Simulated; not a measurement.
# BiCsF6, PBE: a self-consistent calculation at fixed positions

Program: an electronic-structure code (development build), plane waves with its own PAW datasets. The cell is disordered. It was generated, and needn't be a real material.

## Input

Lengths are in Å, energies in eV and positions fractional. Keys for the starting density, mixing and convergence are left out.

```yaml
crystal:
  lattice:
    - [6.246421, 0.476016, -0.204723]
    - [-0.526413, 5.285289, -0.128463]
    - [0.223837, 0.658022, 4.756128]
  atoms:
    - { symbol: Bi, position: [0.400936, 0.436354, 0.935361] }
    - { symbol: Cs, position: [0.879307, 0.526595, 0.409178] }
    - { symbol: F, position: [0.352763, 0.257585, 0.472496] }
    - { symbol: F, position: [0.381679, 0.626811, 0.396135] }
    - { symbol: F, position: [0.258924, 0.915037, 0.525525] }
    - { symbol: F, position: [0.045479, 0.061227, 0.997079] }
    - { symbol: F, position: [0.587443, 0.023234, 0.401539] }
    - { symbol: F, position: [0.433678, 0.964284, 0.07854] }
kpoints:
  mp_grid: { grid: [3, 4, 4], shift: [0.0, 0.0, 0.0] }
magnetization:
  spin_polarized: false
scf:
  occupations: { method: fermi_dirac }
  lower_state_search: "off"
hamiltonian:
  pseudopotentials: { kind: paw }
  xc: pbe
basis:
  ecutwfc: 420
```

## Result

- Free energy: -22907.1931 eV per cell, -2863.3991 eV per atom (its zero depends on the PAW datasets)
- Energy extrapolated to zero smearing: -22907.0667 eV per cell
- Valence electrons: 66
- k-points at the start of the run: 26
- Spin: not polarised

Electrons near each atom are the smooth valence density's integral over a sphere (radii in Å: Bi 1.40, Cs 1.40, F 0.96). The spheres may overlap, only waves up to 11 Å⁻¹ are summed, and the values aren't ionic charges.

| Atom | Electrons |
|---|---|
| Bi 1 | 12.28 |
| Cs 2 | 6.67 |
| F 3 | 6.55 |
| F 4 | 6.57 |
| F 5 | 6.47 |
| F 6 | 6.52 |
| F 7 | 6.52 |
| F 8 | 6.52 |

Long-wave Fourier components of the smooth valence density, as the integral over the cell of the density times exp(-iG·r), in electrons:

| h k l | d, Å | Re | Im |
|---|---|---|---|
| 1 0 0 | 6.264 | -19.6 | -20.1 |
| 0 1 0 | 5.280 | 3.50 | -3.99 |
| 0 0 1 | 4.777 | -5.45 | -9.29 |
| 1 -1 0 | 4.088 | 3.26 | -2.02 |
| 1 1 0 | 3.988 | 0.88 | 0.38 |
| 1 0 1 | 3.849 | 5.05 | 3.77 |
| 0 1 1 | 3.750 | 3.27 | -8.65 |
| 1 0 -1 | 3.750 | 0.61 | -4.36 |
| 0 1 -1 | 3.366 | -2.69 | -0.84 |
| 1 1 1 | 3.222 | 5.63 | 5.89 |
| 1 -1 -1 | 3.213 | 10.3 | -3.53 |
| 2 0 0 | 3.132 | 7.22 | 18.3 |
| 1 -1 1 | 3.009 | 14.0 | 12.7 |
| 1 1 -1 | 2.922 | 8.48 | -5.37 |

This state isn't known to be the ground state.
